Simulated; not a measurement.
# Ba4Bi4Zn2, r2SCAN: a self-consistent calculation at fixed positions

Program: an electronic-structure code (development build), plane waves with its own PAW datasets. The cell is strained, with displaced atoms. It was generated, and needn't be a real material.

## Input

Lengths are in Å, energies in eV and positions fractional. Keys for the starting density, mixing and convergence are left out.

```yaml
crystal:
  lattice:
    - [0.035323, 0.123323, 7.183391]
    - [7.198667, -3.469896, 3.564062]
    - [7.228236, 3.597585, -3.492683]
  atoms:
    - { symbol: Ba, position: [0.296553, 0.067628, 0.65071] }
    - { symbol: Ba, position: [0.698754, 0.925336, 0.336593] }
    - { symbol: Ba, position: [0.213069, 0.652337, 0.07245] }
    - { symbol: Ba, position: [0.788326, 0.34258, 0.920891] }
    - { symbol: Bi, position: [0.296314, 0.8257, 0.401112] }
    - { symbol: Bi, position: [0.712098, 0.170032, 0.601315] }
    - { symbol: Bi, position: [0.201485, 0.409259, 0.816529] }
    - { symbol: Bi, position: [0.780378, 0.607873, 0.173205] }
    - { symbol: Zn, position: [0.245559, 0.501484, 0.500344] }
    - { symbol: Zn, position: [0.744252, 0.505904, 0.497756] }
kpoints:
  mp_grid: { grid: [4, 3, 3], shift: [0.5, 0.5, 0.0] }
magnetization:
  spin_polarized: false
scf:
  occupations: { method: fermi_dirac }
  lower_state_search: "off"
hamiltonian:
  pseudopotentials: { kind: paw }
  xc: r2scan
basis:
  ecutwfc: 500
```

## Result

- Free energy: -80162.6807 eV per cell, -8016.2681 eV per atom (its zero depends on the PAW datasets)
- Energy extrapolated to zero smearing: -80162.6730 eV per cell
- Valence electrons: 124
- k-points at the start of the run: 18
- Spin: not polarised

Electrons near each atom are the smooth valence density's integral over a sphere (radii in Å: Ba 1.40, Bi 1.40, Zn 1.40). The spheres may overlap, only waves up to 11 Å⁻¹ are summed, and the values aren't ionic charges.

| Atom | Electrons |
|---|---|
| Ba 1 | 7.34 |
| Ba 2 | 7.36 |
| Ba 3 | 7.34 |
| Ba 4 | 7.34 |
| Bi 5 | 13.00 |
| Bi 6 | 12.98 |
| Bi 7 | 13.00 |
| Bi 8 | 12.99 |
| Zn 9 | 11.16 |
| Zn 10 | 11.19 |

Long-wave Fourier components of the smooth valence density, as its integral over the cell times exp(-iG·r), in electrons:

| h k l | d, Å | Re | Im |
|---|---|---|---|
| 0 1 1 | 7.212 | 26.6 | -0.67 |
| 0 0 1 | 6.478 | -26.5 | 0.34 |
| 1 1 0 | 6.452 | -1.37 | -0.57 |
| 1 0 -1 | 6.404 | 0.65 | -0.90 |
| 0 1 0 | 6.388 | -25.6 | 1.97 |
| 1 0 0 | 5.170 | -1.37 | 0.43 |
| 1 1 -1 | 4.994 | 2.11 | -0.18 |
| 1 1 1 | 4.241 | -19.9 | 0.91 |
| 1 -1 -1 | 4.164 | 20.0 | 1.92 |
| 1 0 -2 | 4.117 | -19.6 | -0.76 |
| 1 2 0 | 4.095 | 20.9 | -1.92 |
| 0 1 2 | 4.029 | -17.6 | -0.11 |
| 1 2 1 | 4.013 | -1.93 | 0.33 |
| 1 -1 -2 | 3.978 | 0.09 | 0.50 |

This state isn't known to be the ground state.
